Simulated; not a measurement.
# HgCu4Er, a composed functional: a self-consistent calculation at fixed positions

Program: an electronic-structure code (development build), plane waves with its own PAW datasets. The cell is a known structure type with other elements put in, then strained and with its atoms displaced. It was generated, and needn't be a real material.

## Input

Lengths are in Å, energies in eV and positions fractional. Keys for the starting density, mixing and convergence are left out.

```yaml
crystal:
  lattice:
    - [0.054386, 3.52304, 3.660899]
    - [3.518756, 0.011945, 3.703339]
    - [3.458591, 3.505316, 0.07211]
  atoms:
    - { symbol: Hg, position: [0.952154, 0.018714, 0.012952] }
    - { symbol: Cu, position: [0.403172, 0.408941, 0.347778] }
    - { symbol: Cu, position: [0.926157, 0.37901, 0.351061] }
    - { symbol: Cu, position: [0.400642, 0.332475, 0.870453] }
    - { symbol: Cu, position: [0.405382, 0.883188, 0.348006] }
    - { symbol: Er, position: [0.70653, 0.767915, 0.748391] }
kpoints:
  mp_grid: { grid: [5, 5, 5], shift: [0.0, 0.5, 0.0] }
magnetization:
  spin_polarized: false
scf:
  occupations: { method: fermi_dirac }
  lower_state_search: "off"
hamiltonian:
  pseudopotentials: { kind: paw }
  xc:
    exchange: { pbe: { weight: 1.0, kappa: 1.199, mu: 0.2641 } }
    correlation: pbe
basis:
  ecutwfc: 420
```

## Result

- Free energy: -52644.0512 eV per cell, -8774.0085 eV per atom (its zero depends on the PAW datasets)
- Energy extrapolated to zero smearing: -52643.7572 eV per cell
- Valence electrons: 118
- k-points at the start of the run: 63
- Spin: not polarised

Electrons near each atom are the smooth valence density's integral over a sphere (radii in Å: Hg 1.40, Cu 1.40, Er 1.40). The spheres may overlap, only waves up to 11 Å⁻¹ are summed, and the values aren't ionic charges.

| Atom | Electrons |
|---|---|
| Hg 1 | 18.77 |
| Cu 2 | 18.82 |
| Cu 3 | 18.78 |
| Cu 4 | 18.84 |
| Cu 5 | 18.87 |
| Er 6 | 20.21 |

Long-wave Fourier components of the smooth valence density, as its integral over the cell times exp(-iG·r), in electrons:

| h k l | d, Å | Re | Im |
|---|---|---|---|
| 1 1 1 | 4.135 | -5.81 | 6.64 |
| 0 1 0 | 4.117 | -4.36 | -8.06 |
| 1 0 0 | 4.052 | -15.5 | 0.34 |
| 0 0 1 | 4.026 | -2.26 | -12.0 |
| 1 1 0 | 3.644 | -6.76 | 0.12 |
| 1 0 1 | 3.508 | -5.90 | -1.07 |
| 0 1 1 | 3.460 | 2.97 | -0.46 |
| 1 2 1 | 2.551 | 23.5 | 10.2 |
| 2 1 1 | 2.538 | 23.8 | 17.6 |
| 0 1 -1 | 2.517 | 22.8 | -9.49 |
| 1 0 -1 | 2.470 | 21.8 | 6.43 |
| 1 -1 0 | 2.466 | 20.6 | 9.59 |
| 1 1 2 | 2.461 | 22.7 | 1.64 |
| 2 2 1 | 2.204 | 33.3 | 13.4 |

This state isn't known to be the ground state.
